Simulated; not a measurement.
# Cu2CaS2, r2SCANh: a self-consistent calculation at fixed positions

Program: an electronic-structure code (development build), plane waves with its own PAW datasets. The cell is strained, with displaced atoms. It was generated, and needn't be a real material.

## Input

Lengths are in Å, energies in eV and positions fractional. Keys for the starting density, mixing and convergence are left out.

```yaml
crystal:
  lattice:
    - [2.008052, 3.423897, 0.015175]
    - [-2.032331, 3.437914, 0.015925]
    - [-0.001242, 0.029727, 6.573252]
  atoms:
    - { symbol: Cu, position: [0.323733, 0.342949, 0.382581], spin: 1.0 }
    - { symbol: Cu, position: [0.67318, 0.661421, 0.619574], spin: 1.0 }
    - { symbol: Ca, position: [0.002853, 0.005964, 0.007874] }
    - { symbol: S, position: [0.330361, 0.322953, 0.744385] }
    - { symbol: S, position: [0.690683, 0.652155, 0.253868] }
kpoints:
  mp_grid: { grid: [3, 3, 2], shift: [0, 0, 0] }
magnetization:
  spin_polarized: true
scf:
  occupations: { method: gaussian, width: 0.0425 }
hamiltonian:
  pseudopotentials: { kind: paw }
  xc: r2scanh
basis:
  ecutwfc: 500
```

## Result

The hybrid ran on the mesh above. Its free energy and density were then corrected to a 5×5×3 mesh, by adding the change that an r2SCAN run showed between the two meshes.

- Free energy: -16899.3197 eV per cell, -3379.8639 eV per atom (its zero depends on the PAW datasets)
- Valence electrons: 60
- k-points at the start of the run: 10
- Spin: collinear, with every site's spin moment under 0.01 μB

Electrons near each atom are the smooth valence density's integral over a sphere (radii in Å: Cu 1.40, Ca 1.40, S 1.32). The spheres may overlap, only waves up to 11 Å⁻¹ are summed, and the values aren't ionic charges.

| Atom | Electrons |
|---|---|
| Cu 1 | 18.52 |
| Cu 2 | 18.50 |
| Ca 3 | 8.42 |
| S 4 | 5.47 |
| S 5 | 5.49 |

Long-wave Fourier components of the smooth valence density, as its integral over the cell times exp(-iG·r), in electrons:

| h k l | d, Å | Re | Im |
|---|---|---|---|
| 0 0 1 | 6.573 | -18.1 | -0.23 |
| 0 1 0 | 3.492 | -13.9 | -0.27 |
| 1 0 0 | 3.471 | -10.6 | -0.05 |
| 1 1 0 | 3.431 | -13.0 | -0.34 |
| 0 0 2 | 3.287 | 2.31 | -0.71 |
| 0 1 1 | 3.090 | 5.40 | 0.02 |
| 0 1 -1 | 3.078 | 29.6 | -0.49 |
| 1 0 1 | 3.075 | 2.79 | -0.71 |
| 1 0 -1 | 3.064 | 28.4 | 1.00 |
| 1 1 1 | 3.053 | 29.3 | -0.98 |
| 1 1 -1 | 3.030 | 3.80 | -0.02 |
| 0 1 2 | 2.399 | 26.7 | -1.05 |
| 1 0 2 | 2.392 | 27.8 | -0.69 |
| 0 1 -2 | 2.388 | -16.7 | 0.40 |

This state isn't known to be the ground state.
